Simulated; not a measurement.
# P2Pd2O6, a composed functional: a self-consistent calculation at fixed positions

Program: an electronic-structure code (development build), plane waves with its own PAW datasets. The cell is a known structure type with other elements put in, at an estimated volume. It was generated, and needn't be a real material.

## Input

Lengths are in Å, energies in eV and positions fractional. Keys for the starting density, mixing and convergence are left out.

```yaml
crystal:
  lattice:
    - [2.938461, 0.0, 0.0]
    - [1.469231, -4.66223, 0.0]
    - [0.0, 0.0, -6.909428]
  atoms:
    - { symbol: P, position: [0.25, 0.5, 0.75] }
    - { symbol: P, position: [0.75, 0.5, 0.25] }
    - { symbol: Pd, position: [0.0, 0.0, 0.0] }
    - { symbol: Pd, position: [0.0, 0.0, 0.5] }
    - { symbol: O, position: [0.9253, 0.1494, 0.75] }
    - { symbol: O, position: [0.0747, 0.8506, 0.25] }
    - { symbol: O, position: [0.623, 0.754, 0.9549] }
    - { symbol: O, position: [0.377, 0.246, 0.4549] }
    - { symbol: O, position: [0.377, 0.246, 0.0451] }
    - { symbol: O, position: [0.623, 0.754, 0.5451] }
kpoints:
  mp_grid: { grid: [4, 3, 2], shift: [0, 0, 0] }
magnetization:
  spin_polarized: false
scf:
  occupations: { method: fermi_dirac }
hamiltonian:
  pseudopotentials: { kind: paw }
  xc:
    exchange: pbe
    correlation: pbe
    exx: { coeff: 0.291, omega: 0.116 }
basis:
  ecutwfc: 420
```

## Result

The hybrid ran on the mesh above. Its free energy and density were then corrected to a 6×4×3 mesh, by adding the change that a PBE run showed between the two meshes.

- Free energy: -18847.8203 eV per cell, -1884.7820 eV per atom (its zero depends on the PAW datasets)
- Valence electrons: 82
- k-points at the start of the run: 14
- Spin: not polarised

Electrons near each atom are the smooth valence density's integral over a sphere (radii in Å: P 1.39, Pd 1.40, O 0.95). The spheres may overlap, only waves up to 11 Å⁻¹ are summed, and the values aren't ionic charges.

| Atom | Electrons |
|---|---|
| P 1 | 3.99 |
| P 2 | 3.99 |
| Pd 3 | 19.07 |
| Pd 4 | 19.07 |
| O 5 | 5.82 |
| O 6 | 5.82 |
| O 7 | 5.79 |
| O 8 | 5.79 |
| O 9 | 5.79 |
| O 10 | 5.79 |

Long-wave Fourier components of the smooth valence density, as its integral over the cell times exp(-iG·r), in electrons:

| h k l | d, Å | Re | Im |
|---|---|---|---|
| 0 1 0 | 4.662 | 29.9 | 0.00 |
| 0 1 1 | 3.865 | 2.36 | 0.00 |
| 0 1 -1 | 3.865 | -2.36 | 0.00 |
| 0 0 2 | 3.455 | 27.8 | 0.00 |
| 1 0 0 | 2.803 | 17.1 | 0.00 |
| 1 1 0 | 2.803 | 17.1 | 0.00 |
| 0 1 2 | 2.776 | 19.4 | 0.00 |
| 0 1 -2 | 2.776 | 19.4 | 0.00 |
| 1 0 1 | 2.597 | -4.69 | 0.00 |
| 1 0 -1 | 2.597 | 4.69 | 0.00 |
| 1 1 1 | 2.597 | 4.70 | 0.00 |
| 1 1 -1 | 2.597 | -4.70 | 0.00 |
| 0 2 0 | 2.331 | 2.79 | 0.00 |
| 0 2 1 | 2.209 | 6.41 | 0.00 |

This state isn't known to be the ground state.
